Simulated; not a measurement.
# K2Na2, PBEsol: a self-consistent calculation at fixed positions

Program: an electronic-structure code (development build), plane waves with its own PAW datasets. The system is an isolated atom, molecule or cluster in a periodic box.

## Input

Lengths are in Å, energies in eV and positions fractional. Keys for the starting density, mixing and convergence are left out.

```yaml
crystal:
  lattice:
    - [17.254966, 0.0, 0.0]
    - [0.0, 17.254966, 0.0]
    - [0.0, 0.0, 17.254966]
  atoms:
    - { symbol: K, position: [0.5, 0.5, 0.5] }
    - { symbol: Na, position: [0.576137191, 0.368126573, 0.630122923] }
    - { symbol: Na, position: [0.576137191, 0.368126573, 0.369877077] }
    - { symbol: K, position: [0.5, 0.5, 0.239754153] }
kpoints:
  mp_grid: { grid: [1, 1, 1], shift: [0.0, 0.0, 0.0] }
magnetization:
  spin_polarized: false
scf:
  occupations: { method: fermi_dirac, width: 0.0147 }
  lower_state_search: "off"
hamiltonian:
  pseudopotentials: { kind: paw }
  xc: pbesol
basis:
  ecutwfc: 420
```

## Result

- Free energy: -5981.2690 eV per cell, -1495.3173 eV per atom (its zero depends on the PAW datasets)
- Energy extrapolated to zero smearing: -5981.2690 eV per cell
- Valence electrons: 36
- k-points at the start of the run: 1
- Spin: not polarised

Electrons near each atom are the smooth valence density's integral over a sphere (radii in Å: K 1.40, Na 1.40). The spheres may overlap, only waves up to 11 Å⁻¹ are summed, and the values aren't ionic charges.

| Atom | Electrons |
|---|---|
| K 1 | 7.80 |
| Na 2 | 8.21 |
| Na 3 | 8.20 |
| K 4 | 7.80 |

Long-wave Fourier components of the smooth valence density, as its integral over the cell times exp(-iG·r), in electrons:

| h k l | d, Å | Re | Im |
|---|---|---|---|
| 0 0 1 | 17.255 | -20.4 | -8.62 |
| 0 1 0 | 17.255 | -29.5 | -13.3 |
| 1 0 0 | 17.255 | -33.2 | 8.26 |
| 0 1 1 | 12.201 | 16.1 | 17.4 |
| 0 1 -1 | 12.201 | 16.1 | 0.48 |
| 1 0 1 | 12.201 | 18.6 | 2.86 |
| 1 0 -1 | 12.201 | 18.7 | -14.0 |
| 1 1 0 | 12.201 | 33.4 | 6.04 |
| 1 -1 0 | 12.201 | 21.7 | -17.2 |
| 1 1 1 | 9.962 | -18.9 | -12.3 |
| 1 1 -1 | 9.962 | -18.9 | 4.15 |
| 1 -1 1 | 9.962 | -11.0 | 3.29 |
| 1 -1 -1 | 9.962 | -10.9 | 19.8 |
| 0 0 2 | 8.627 | -1.12 | -1.06 |

This state isn't known to be the ground state.
